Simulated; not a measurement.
# Dy2B4C4, r2SCAN: a self-consistent calculation at fixed positions

Program: an electronic-structure code (development build), plane waves with its own PAW datasets. The cell is strained, with displaced atoms. It was generated, and needn't be a real material.

## Input

Lengths are in Å, energies in eV and positions fractional. Keys for the starting density, mixing and convergence are left out.

```yaml
crystal:
  lattice:
    - [5.45039, -0.155866, 0.053631]
    - [-0.155866, 5.412103, 0.083313]
    - [0.035701, 0.05546, 3.566173]
  atoms:
    - { symbol: Dy, position: [0.997975, 0.005069, 0.005286] }
    - { symbol: Dy, position: [0.50212, 0.498267, 0.002077] }
    - { symbol: B, position: [0.361788, 0.866842, 0.50136] }
    - { symbol: B, position: [0.133571, 0.362901, 0.512266] }
    - { symbol: B, position: [0.636584, 0.134474, 0.496882] }
    - { symbol: B, position: [0.863579, 0.638104, 0.49173] }
    - { symbol: C, position: [0.166898, 0.665495, 0.489512] }
    - { symbol: C, position: [0.342496, 0.162284, 0.496167] }
    - { symbol: C, position: [0.831521, 0.337079, 0.501421] }
    - { symbol: C, position: [0.663977, 0.849994, 0.50549] }
kpoints:
  mp_grid: { grid: [4, 4, 5], shift: [0.0, 0.5, 0.0] }
magnetization:
  spin_polarized: false
scf:
  occupations: { method: fermi_dirac }
  lower_state_search: standard
hamiltonian:
  pseudopotentials: { kind: paw }
  xc: r2scan
basis:
  ecutwfc: 500
```

## Result

- Free energy: -22864.7216 eV per cell, -2286.4722 eV per atom (its zero depends on the PAW datasets)
- Energy extrapolated to zero smearing: -22864.4362 eV per cell
- Valence electrons: 68
- k-points at the start of the run: 40
- Spin: not polarised

Electrons near each atom are the smooth valence density's integral over a sphere (radii in Å: Dy 1.40, B 1.15, C 1.06). The spheres may overlap, only waves up to 11 Å⁻¹ are summed, and the values aren't ionic charges.

| Atom | Electrons |
|---|---|
| Dy 1 | 17.94 |
| Dy 2 | 17.93 |
| B 3 | 3.81 |
| B 4 | 3.54 |
| B 5 | 3.95 |
| B 6 | 3.53 |
| C 7 | 4.30 |
| C 8 | 4.24 |
| C 9 | 4.31 |
| C 10 | 4.25 |

Long-wave Fourier components of the smooth valence density, as its integral over the cell times exp(-iG·r), in electrons:

| h k l | d, Å | Re | Im |
|---|---|---|---|
| 1 0 0 | 5.443 | -0.19 | 0.54 |
| 0 1 0 | 5.403 | 0.36 | -0.85 |
| 1 -1 0 | 3.950 | 23.0 | 0.24 |
| 1 1 0 | 3.728 | 22.9 | 0.02 |
| 0 0 1 | 3.564 | 10.2 | -0.77 |
| 0 1 1 | 3.020 | -0.17 | -0.65 |
| 1 0 1 | 3.011 | 0.08 | -0.06 |
| 1 0 -1 | 2.953 | 0.28 | 0.55 |
| 0 1 -1 | 2.933 | -0.43 | -0.24 |
| 2 0 0 | 2.721 | 18.4 | 0.02 |
| 0 2 0 | 2.702 | 18.8 | -0.32 |
| 1 -1 -1 | 2.657 | 27.7 | 0.67 |
| 1 -1 1 | 2.636 | 27.0 | -0.12 |
| 1 1 1 | 2.625 | 26.9 | -1.12 |

This state isn't known to be the ground state.
